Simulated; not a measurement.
# SHo, r2SCAN: a self-consistent calculation at fixed positions

Program: an electronic-structure code (development build), plane waves with its own PAW datasets. The cell is a known structure type with other elements put in, at an estimated volume. It was generated, and needn't be a real material.

## Input

Lengths are in Å, energies in eV and positions fractional. Keys for the starting density, mixing and convergence are left out.

```yaml
crystal:
  lattice:
    - [0.0, 2.762502, 2.762502]
    - [2.762502, 0.0, 2.762502]
    - [2.762502, 2.762502, 0.0]
  atoms:
    - { symbol: S, position: [0.5, 0.5, 0.5] }
    - { symbol: Ho, position: [0.0, 0.0, 0.0] }
kpoints:
  mp_grid: { grid: [6, 6, 6], shift: [0.0, 0.0, 0.0] }
magnetization:
  spin_polarized: false
scf:
  occupations: { method: cold, width: 0.0256 }
hamiltonian:
  pseudopotentials: { kind: paw }
  xc: r2scan
basis:
  ecutwfc: 500
```

## Result

- Free energy: -12238.4528 eV per cell, -6119.2264 eV per atom (its zero depends on the PAW datasets)
- Energy extrapolated to zero smearing: -12238.4512 eV per cell
- Valence electrons: 27
- k-points at the start of the run: 112 (the crystal's symmetry wasn't imposed)
- Spin: not polarised

Electrons near each atom are the smooth valence density's integral over a sphere (radii in Å: S 1.32, Ho 1.40). The spheres may overlap, only waves up to 11 Å⁻¹ are summed, and the values aren't ionic charges.

| Atom | Electrons |
|---|---|
| S 1 | 5.54 |
| Ho 2 | 19.01 |

Long-wave Fourier components of the smooth valence density, as its integral over the cell times exp(-iG·r), in electrons:

| h k l | d, Å | Re | Im |
|---|---|---|---|
| 0 0 1 | 3.190 | 11.2 | 0.00 |
| 0 1 0 | 3.190 | 11.2 | 0.00 |
| 1 0 0 | 3.190 | 11.2 | 0.00 |
| 1 1 1 | 3.190 | 11.2 | 0.00 |
| 0 1 1 | 2.763 | 15.1 | 0.00 |
| 1 0 1 | 2.763 | 15.1 | 0.00 |
| 1 1 0 | 2.763 | 15.1 | 0.00 |
| 0 1 -1 | 1.953 | 9.84 | 0.00 |
| 1 0 -1 | 1.953 | 9.84 | 0.00 |
| 1 1 2 | 1.953 | 9.84 | 0.00 |
| 1 -1 0 | 1.953 | 9.84 | 0.00 |
| 1 2 1 | 1.953 | 9.84 | 0.00 |
| 2 1 1 | 1.953 | 9.84 | 0.00 |
| 0 1 2 | 1.666 | 7.15 | 0.00 |

This state isn't known to be the ground state.
